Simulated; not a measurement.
# TaSn, r2SCAN with spin-orbit coupling: a self-consistent calculation at fixed positions

Program: an electronic-structure code (development build), plane waves with its own PAW datasets. The cell is a known structure type with other elements put in, at an estimated volume. It was generated, and needn't be a real material.

## Input

Lengths are in Å, energies in eV and positions fractional. Keys for the starting density, mixing and convergence are left out.

```yaml
crystal:
  lattice:
    - [3.418818, 0.0, 0.0]
    - [0.0, 3.418818, 0.0]
    - [0.0, 0.0, 3.815039]
  atoms:
    - { symbol: Ta, position: [0.5, 0.5, 0.5] }
    - { symbol: Sn, position: [0.0, 0.0, 0.0] }
kpoints:
  mp_grid: { grid: [5, 5, 5], shift: [0.0, 0.0, 0.0] }
magnetization:
  noncollinear: true
  spin_orbit: true
scf:
  occupations: { method: fermi_dirac }
hamiltonian:
  pseudopotentials: { kind: paw_fr }
  xc: r2scan
basis:
  ecutwfc: 500
```

## Result

- Free energy: -15947.8832 eV per cell, -7973.9416 eV per atom (its zero depends on the PAW datasets)
- Energy extrapolated to zero smearing: -15947.8520 eV per cell
- Valence electrons: 27
- k-points at the start of the run: 18
- Spin: spinor wavefunctions, with every site's spin moment under 0.01 μB

Electrons near each atom are the smooth valence density's integral over a sphere (radii in Å: Ta 1.40, Sn 1.40). The spheres may overlap, only waves up to 11 Å⁻¹ are summed, and the values aren't ionic charges.

| Atom | Electrons |
|---|---|
| Ta 1 | 10.90 |
| Sn 2 | 12.33 |

Long-wave Fourier components of the smooth valence density, as its integral over the cell times exp(-iG·r), in electrons:

| h k l | d, Å | Re | Im |
|---|---|---|---|
| 0 0 1 | 3.815 | 1.46 | 0.00 |
| 0 1 0 | 3.419 | 1.59 | 0.00 |
| 1 0 0 | 3.419 | 1.59 | 0.00 |
| 0 1 1 | 2.546 | 12.1 | 0.00 |
| 0 1 -1 | 2.546 | 12.1 | 0.00 |
| 1 0 1 | 2.546 | 12.1 | 0.00 |
| 1 0 -1 | 2.546 | 12.1 | 0.00 |
| 1 1 0 | 2.417 | 11.3 | 0.00 |
| 1 -1 0 | 2.417 | 11.3 | 0.00 |
| 1 1 1 | 2.042 | 1.78 | 0.00 |
| 1 1 -1 | 2.042 | 1.78 | 0.00 |
| 1 -1 1 | 2.042 | 1.78 | 0.00 |
| 1 -1 -1 | 2.042 | 1.78 | 0.00 |
| 0 0 2 | 1.907 | 8.07 | 0.00 |

This state isn't known to be the ground state.
